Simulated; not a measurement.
# Sn6Ni2Sr2, a composed functional: a self-consistent calculation at fixed positions

Program: an electronic-structure code (development build), plane waves with its own PAW datasets. The cell is strained, with displaced atoms. It was generated, and needn't be a real material.

## Input

Lengths are in Å, energies in eV and positions fractional. Keys for the starting density, mixing and convergence are left out.

```yaml
crystal:
  lattice:
    - [-2.433711, 2.292743, 5.309337]
    - [4.919936, -0.094657, 0.064117]
    - [2.244396, 7.072247, -5.476341]
  atoms:
    - { symbol: Sn, position: [0.133087, 0.272188, 0.626841] }
    - { symbol: Sn, position: [0.638699, 0.257349, 0.13401] }
    - { symbol: Sn, position: [0.365245, 0.75661, 0.861963] }
    - { symbol: Sn, position: [0.882357, 0.746966, 0.388127] }
    - { symbol: Sn, position: [0.118866, 0.402621, 0.300593] }
    - { symbol: Sn, position: [0.643006, 0.423327, 0.79341] }
    - { symbol: Ni, position: [0.496603, 0.644287, 0.172189] }
    - { symbol: Ni, position: [0.987441, 0.660321, 0.678595] }
    - { symbol: Sr, position: [0.00786, 0.017922, 0.005618] }
    - { symbol: Sr, position: [0.511787, 0.984488, 0.496172] }
kpoints:
  mp_grid: { grid: [3, 4, 2], shift: [0.5, 0.5, 0.5] }
magnetization:
  spin_polarized: false
scf:
  occupations: { method: methfessel_paxton, width: 0.2864 }
  lower_state_search: "off"
hamiltonian:
  pseudopotentials: { kind: paw }
  xc: { exchange: r2scan, correlation: pbe }
basis:
  ecutwfc: 500
```

## Result

- Free energy: -55031.7660 eV per cell, -5503.1766 eV per atom (its zero depends on the PAW datasets)
- Energy extrapolated to zero smearing: -55031.7640 eV per cell
- Valence electrons: 140
- k-points at the start of the run: 12
- Spin: not polarised

Electrons near each atom are the smooth valence density's integral over a sphere (radii in Å: Sn 1.40, Ni 1.38, Sr 1.40). The spheres may overlap, only waves up to 11 Å⁻¹ are summed, and the values aren't ionic charges.

| Atom | Electrons |
|---|---|
| Sn 1 | 12.30 |
| Sn 2 | 12.32 |
| Sn 3 | 12.31 |
| Sn 4 | 12.34 |
| Sn 5 | 12.35 |
| Sn 6 | 12.32 |
| Ni 7 | 17.59 |
| Ni 8 | 17.84 |
| Sr 9 | 8.01 |
| Sr 10 | 8.02 |

Long-wave Fourier components of the smooth valence density, as the integral over the cell of the density times exp(-iG·r), in electrons:

| h k l | d, Å | Re | Im |
|---|---|---|---|
| 0 0 1 | 8.691 | -1.86 | 1.05 |
| 1 0 0 | 5.599 | 2.45 | 1.75 |
| 1 0 -1 | 5.379 | -33.0 | -10.4 |
| 0 1 0 | 4.515 | -25.0 | 14.8 |
| 1 -1 -1 | 4.428 | -21.0 | 16.3 |
| 0 0 2 | 4.346 | -24.6 | -14.0 |
| 1 -1 0 | 4.299 | -0.23 | -0.18 |
| 1 0 1 | 4.236 | -19.3 | 17.3 |
| 0 1 1 | 4.207 | -3.29 | -2.05 |
| 1 0 -2 | 3.962 | -0.25 | -1.63 |
| 0 1 -1 | 3.833 | 3.83 | -1.22 |
| 1 -1 -2 | 3.667 | 1.45 | 4.97 |
| 1 -1 1 | 3.456 | 21.4 | -5.28 |
| 0 1 2 | 3.325 | 21.1 | 1.55 |

This state isn't known to be the ground state. Spin polarisation was switched off, and a magnetic state may lie much lower.
